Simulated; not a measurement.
# BiMoO3, revPBE0: a self-consistent calculation at fixed positions

Program: an electronic-structure code (development build), plane waves with its own PAW datasets. The cell is a known structure type with other elements put in, then strained and with its atoms displaced. It was generated, and needn't be a real material.

## Input

Lengths are in Å, energies in eV and positions fractional. Keys for the starting density, mixing and convergence are left out.

```yaml
crystal:
  lattice:
    - [3.875376, 0.050233, -0.04124]
    - [0.050233, 3.928378, -0.046923]
    - [-0.043482, -0.049474, 4.320545]
  atoms:
    - { symbol: Bi, position: [0.013165, 0.973498, 0.036588] }
    - { symbol: Mo, position: [0.474654, 0.507934, 0.558116] }
    - { symbol: O, position: [0.452661, 0.465229, 0.101404] }
    - { symbol: O, position: [0.487544, 0.005705, 0.636868] }
    - { symbol: O, position: [0.968563, 0.494048, 0.643108] }
kpoints:
  mp_grid: { grid: [3, 3, 3], shift: [0, 0, 0] }
magnetization:
  spin_polarized: false
scf:
  occupations: { method: methfessel_paxton, width: 0.0106 }
hamiltonian:
  pseudopotentials: { kind: paw }
  xc: revpbe0
basis:
  ecutwfc: 420
```

## Result

The hybrid ran on the mesh above. Its free energy and density were then corrected to a 5×5×4 mesh, by adding the change that a revPBE run showed between the two meshes.

- Free energy: -19068.0012 eV per cell, -3813.6002 eV per atom (its zero depends on the PAW datasets)
- Valence electrons: 47
- k-points at the start of the run: 14
- Spin: not polarised

Electrons near each atom are the smooth valence density's integral over a sphere (radii in Å: Bi 1.40, Mo 1.40, O 0.95). The spheres may overlap, only waves up to 11 Å⁻¹ are summed, and the values aren't ionic charges.

| Atom | Electrons |
|---|---|
| Bi 1 | 12.50 |
| Mo 2 | 13.18 |
| O 3 | 5.67 |
| O 4 | 5.75 |
| O 5 | 5.78 |

Long-wave Fourier components of the smooth valence density, as its integral over the cell times exp(-iG·r), in electrons:

| h k l | d, Å | Re | Im |
|---|---|---|---|
| 0 0 1 | 4.319 | -1.75 | 6.17 |
| 0 1 0 | 3.927 | -4.65 | 0.65 |
| 1 0 0 | 3.874 | -4.47 | -3.18 |
| 0 1 -1 | 2.939 | 10.8 | 2.18 |
| 1 0 -1 | 2.913 | 11.9 | 0.89 |
| 0 1 1 | 2.873 | 10.3 | -1.58 |
| 1 0 1 | 2.855 | 9.76 | -2.52 |
| 1 1 0 | 2.793 | 9.47 | 2.31 |
| 1 -1 0 | 2.723 | 9.27 | -1.14 |
| 1 1 -1 | 2.379 | 5.84 | 8.92 |
| 1 1 1 | 2.313 | 9.09 | -4.76 |
| 1 -1 1 | 2.305 | 7.94 | -8.52 |
| 1 -1 -1 | 2.302 | 7.52 | 5.42 |
| 0 0 2 | 2.159 | 8.06 | -15.5 |

This state isn't known to be the ground state.
